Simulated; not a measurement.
# Pd2Eu, PBE: a self-consistent calculation at fixed positions

Program: an electronic-structure code (development build), plane waves with its own PAW datasets. The cell is strained, with displaced atoms. It was generated, and needn't be a real material.

## Input

Lengths are in Å, energies in eV and positions fractional. Keys for the starting density, mixing and convergence are left out.

```yaml
crystal:
  lattice:
    - [-0.010022, 4.370431, -0.101246]
    - [4.2051, -0.010022, -0.161289]
    - [2.285446, 2.298159, -4.988891]
  atoms:
    - { symbol: Pd, position: [0.753357, 0.321467, 0.525199] }
    - { symbol: Pd, position: [0.228259, 0.705105, 0.526349] }
    - { symbol: Eu, position: [0.005251, 0.074506, 0.943153] }
kpoints:
  mp_grid: { grid: [5, 5, 4], shift: [0.0, 0.5, 0.5] }
magnetization:
  spin_polarized: false
scf:
  occupations: { method: fermi_dirac }
  lower_state_search: "off"
hamiltonian:
  pseudopotentials: { kind: paw }
  xc: pbe
basis:
  ecutwfc: 420
```

## Result

- Free energy: -22705.7704 eV per cell, -7568.5901 eV per atom (its zero depends on the PAW datasets)
- Energy extrapolated to zero smearing: -22705.2984 eV per cell
- Valence electrons: 53
- k-points at the start of the run: 50
- Spin: not polarised

Electrons near each atom are the smooth valence density's integral over a sphere (radii in Å: Pd 1.40, Eu 1.40). The spheres may overlap, only waves up to 11 Å⁻¹ are summed, and the values aren't ionic charges.

| Atom | Electrons |
|---|---|
| Pd 1 | 17.13 |
| Pd 2 | 17.19 |
| Eu 3 | 14.74 |

Long-wave Fourier components of the smooth valence density, as its integral over the cell times exp(-iG·r), in electrons:

| h k l | d, Å | Re | Im |
|---|---|---|---|
| 0 0 1 | 4.843 | -17.7 | 9.55 |
| 1 0 1 | 4.054 | 9.20 | 4.01 |
| 0 1 1 | 3.963 | 21.3 | -3.69 |
| 1 0 0 | 3.911 | 13.8 | -0.26 |
| 0 1 0 | 3.746 | 0.44 | -4.35 |
| 1 -1 0 | 3.037 | -13.4 | 1.00 |
| 1 1 1 | 3.014 | -11.1 | 2.52 |
| 1 1 2 | 2.667 | 26.3 | -4.74 |
| 0 1 2 | 2.660 | 1.63 | 5.05 |
| 1 0 2 | 2.657 | 8.07 | 5.00 |
| 1 -1 -1 | 2.599 | 27.2 | 6.60 |
| 1 -1 1 | 2.547 | 24.9 | 5.35 |
| 1 0 -1 | 2.539 | 5.91 | -3.49 |
| 0 1 -1 | 2.468 | 12.3 | -5.19 |

This state isn't known to be the ground state.
